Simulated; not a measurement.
# Sr4Zr2O6Cl2, PBE: a self-consistent calculation at fixed positions

Program: an electronic-structure code (development build), plane waves with its own PAW datasets. The cell is a known structure type with other elements put in, then strained and with its atoms displaced. It was generated, and needn't be a real material.

## Input

Lengths are in Å, energies in eV and positions fractional. Keys for the starting density, mixing and convergence are left out.

```yaml
crystal:
  lattice:
    - [3.829708, 0.024709, -0.030093]
    - [0.024709, 3.895794, 0.0769]
    - [-0.11561, 0.295433, 15.855092]
  atoms:
    - { symbol: Sr, position: [0.243509, 0.219877, 0.098396] }
    - { symbol: Sr, position: [0.755645, 0.732674, 0.907817] }
    - { symbol: Sr, position: [0.248163, 0.257217, 0.346546] }
    - { symbol: Sr, position: [0.751012, 0.767511, 0.664349] }
    - { symbol: Zr, position: [0.741169, 0.744801, 0.205422] }
    - { symbol: Zr, position: [0.262071, 0.23745, 0.795067] }
    - { symbol: O, position: [0.739362, 0.284252, 0.229782] }
    - { symbol: O, position: [0.272514, 0.734164, 0.233442] }
    - { symbol: O, position: [0.248483, 0.774377, 0.762597] }
    - { symbol: O, position: [0.764216, 0.261464, 0.773038] }
    - { symbol: O, position: [0.7764, 0.727136, 0.087221] }
    - { symbol: O, position: [0.260479, 0.236488, 0.928638] }
    - { symbol: Cl, position: [0.732276, 0.69645, 0.421229] }
    - { symbol: Cl, position: [0.232421, 0.250828, 0.578902] }
kpoints:
  mp_grid: { grid: [5, 5, 2], shift: [0.5, 0.0, 0.5] }
magnetization:
  spin_polarized: false
scf:
  occupations: { method: fermi_dirac }
  lower_state_search: "off"
hamiltonian:
  pseudopotentials: { kind: paw }
  xc: pbe
basis:
  ecutwfc: 420
```

## Result

- Free energy: -28127.6662 eV per cell, -2009.1190 eV per atom (its zero depends on the PAW datasets)
- Energy extrapolated to zero smearing: -28127.5672 eV per cell
- Valence electrons: 114
- k-points at the start of the run: 25
- Spin: not polarised

Electrons near each atom are the smooth valence density's integral over a sphere (radii in Å: Sr 1.40, Zr 1.40, O 0.95, Cl 1.28). The spheres may overlap, only waves up to 11 Å⁻¹ are summed, and the values aren't ionic charges.

| Atom | Electrons |
|---|---|
| Sr 1 | 8.13 |
| Sr 2 | 8.10 |
| Sr 3 | 8.10 |
| Sr 4 | 8.14 |
| Zr 5 | 11.59 |
| Zr 6 | 11.13 |
| O 7 | 5.87 |
| O 8 | 5.87 |
| O 9 | 5.84 |
| O 10 | 5.87 |
| O 11 | 5.72 |
| O 12 | 5.61 |
| Cl 13 | 6.26 |
| Cl 14 | 6.24 |

Long-wave Fourier components of the smooth valence density, as its integral over the cell times exp(-iG·r), in electrons:

| h k l | d, Å | Re | Im |
|---|---|---|---|
| 0 0 1 | 15.845 | 13.1 | -0.47 |
| 0 0 2 | 7.922 | -28.0 | -0.44 |
| 0 0 3 | 5.282 | -10.1 | -1.33 |
| 0 0 4 | 3.961 | 0.35 | 2.84 |
| 0 1 0 | 3.893 | -1.88 | -0.21 |
| 1 0 0 | 3.829 | -0.48 | -0.11 |
| 0 1 1 | 3.815 | 8.38 | 3.94 |
| 0 1 -1 | 3.748 | -5.86 | -3.81 |
| 1 0 -1 | 3.735 | -6.64 | -0.68 |
| 1 0 1 | 3.709 | 7.44 | 1.82 |
| 0 1 2 | 3.549 | 8.87 | -3.29 |
| 1 0 -2 | 3.469 | -6.29 | 0.51 |
| 0 1 -2 | 3.442 | -9.04 | 0.21 |
| 1 0 2 | 3.427 | 9.42 | -2.49 |

This state isn't known to be the ground state.
